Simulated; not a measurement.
# C2S4, a composed functional: a self-consistent calculation at fixed positions

Program: an electronic-structure code (development build), plane waves with its own PAW datasets. The cell matches entry 1506829 of the Crystallography Open Database, at 0.991 times its volume per atom.

## Input

Lengths are in Å, energies in eV and positions fractional. Keys for the starting density, mixing and convergence are left out.

```yaml
crystal:
  lattice:
    - [3.010104, 2.667572, 0.0]
    - [3.010104, -2.667572, 0.0]
    - [0.0, 0.0, -8.33423]
  atoms:
    - { symbol: C, position: [0.0, 0.0, 0.0] }
    - { symbol: C, position: [0.5, 0.5, 0.5] }
    - { symbol: S, position: [0.21394, 0.78606, 0.87669] }
    - { symbol: S, position: [0.28606, 0.71394, 0.37669] }
    - { symbol: S, position: [0.78606, 0.21394, 0.12331] }
    - { symbol: S, position: [0.71394, 0.28606, 0.62331] }
kpoints:
  mp_grid: { grid: [5, 5, 2], shift: [0.0, 0.0, 0.0] }
magnetization:
  spin_polarized: false
scf:
  occupations: { method: fermi_dirac }
  lower_state_search: "off"
hamiltonian:
  pseudopotentials: { kind: paw }
  xc: { exchange: pbe, correlation: pbe }
basis:
  ecutwfc: 420
```

## Result

- Free energy: -4107.8983 eV per cell, -684.6497 eV per atom (its zero depends on the PAW datasets)
- Energy extrapolated to zero smearing: -4107.8983 eV per cell
- Valence electrons: 32
- k-points at the start of the run: 18
- Spin: not polarised

Electrons near each atom are the smooth valence density's integral over a sphere (radii in Å: C 1.06, S 1.32). The spheres may overlap, only waves up to 11 Å⁻¹ are summed, and the values aren't ionic charges.

| Atom | Electrons |
|---|---|
| C 1 | 4.39 |
| C 2 | 4.39 |
| S 3 | 5.75 |
| S 4 | 5.75 |
| S 5 | 5.75 |
| S 6 | 5.75 |

Long-wave Fourier components of the smooth valence density, as its integral over the cell times exp(-iG·r), in electrons:

| h k l | d, Å | Re | Im |
|---|---|---|---|
| 0 0 2 | 4.167 | 6.35 | 0.00 |
| 1 0 1 | 3.601 | 7.49 | 0.00 |
| 1 0 -1 | 3.601 | 7.49 | 0.00 |
| 0 1 1 | 3.601 | 7.49 | 0.00 |
| 0 1 -1 | 3.601 | 7.49 | 0.00 |
| 1 1 0 | 3.010 | 14.7 | 0.00 |
| 0 1 2 | 2.883 | -9.33 | 0.00 |
| 0 1 -2 | 2.883 | 9.33 | 0.00 |
| 1 0 2 | 2.883 | 9.33 | 0.00 |
| 1 0 -2 | 2.883 | -9.33 | 0.00 |
| 1 -1 0 | 2.668 | -3.40 | 0.00 |
| 1 -1 1 | 2.541 | 2.56 | 0.00 |
| 1 -1 -1 | 2.541 | -2.56 | 0.00 |
| 1 1 2 | 2.440 | 3.81 | 0.00 |

This state isn't known to be the ground state.
